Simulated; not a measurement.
# O2NaTl, a composed functional: a self-consistent calculation at fixed positions

Program: an electronic-structure code (development build), plane waves with its own PAW datasets. The cell is strained, with displaced atoms. It was generated, and needn't be a real material.

## Input

Lengths are in Å, energies in eV and positions fractional. Keys for the starting density, mixing and convergence are left out.

```yaml
crystal:
  lattice:
    - [1.629723, 2.823903, 0.002333]
    - [-1.630287, 2.824229, 0.002416]
    - [5.2e-05, -1.878208, 5.349594]
  atoms:
    - { symbol: O, position: [0.232909, 0.282732, 0.750899] }
    - { symbol: O, position: [0.769983, 0.696075, 0.254712] }
    - { symbol: Na, position: [0.485688, 0.524289, 0.506951] }
    - { symbol: Tl, position: [0.971531, 0.01845, 0.99751] }
kpoints:
  mp_grid: { grid: [6, 6, 4], shift: [0.5, 0.5, 0.0] }
magnetization:
  spin_polarized: false
scf:
  occupations: { method: fermi_dirac }
  lower_state_search: "off"
hamiltonian:
  pseudopotentials: { kind: paw }
  xc: { exchange: r2scan, correlation: pbesol }
basis:
  ecutwfc: 500
```

## Result

- Free energy: -14102.8805 eV per cell, -3525.7201 eV per atom (its zero depends on the PAW datasets)
- Energy extrapolated to zero smearing: -14102.8804 eV per cell
- Valence electrons: 34
- k-points at the start of the run: 72
- Spin: not polarised

Electrons near each atom are the smooth valence density's integral over a sphere (radii in Å: O 0.95, Na 1.40, Tl 1.40). The spheres may overlap, only waves up to 11 Å⁻¹ are summed, and the values aren't ionic charges.

| Atom | Electrons |
|---|---|
| O 1 | 5.66 |
| O 2 | 5.65 |
| Na 3 | 8.63 |
| Tl 4 | 11.31 |

Long-wave Fourier components of the smooth valence density, as the integral over the cell of the density times exp(-iG·r), in electrons:

| h k l | d, Å | Re | Im |
|---|---|---|---|
| 0 0 1 | 5.351 | 2.14 | 0.49 |
| 0 1 0 | 2.781 | -2.39 | 0.11 |
| 1 0 0 | 2.781 | 0.83 | 0.52 |
| 1 1 -1 | 2.781 | 1.33 | 0.54 |
| 0 0 2 | 2.676 | 4.10 | -0.07 |
| 1 1 0 | 2.665 | 4.18 | -0.49 |
| 0 1 -1 | 2.663 | 4.35 | -2.15 |
| 1 0 -1 | 2.663 | 4.00 | 1.76 |
| 0 1 1 | 2.310 | 17.8 | -1.30 |
| 1 0 1 | 2.310 | 18.0 | 1.06 |
| 1 1 -2 | 2.308 | 18.0 | 0.96 |
| 1 1 1 | 2.122 | -2.10 | 0.91 |
| 0 1 -2 | 2.119 | 0.65 | -0.08 |
| 1 0 -2 | 2.119 | -1.75 | -0.36 |

This state isn't known to be the ground state.
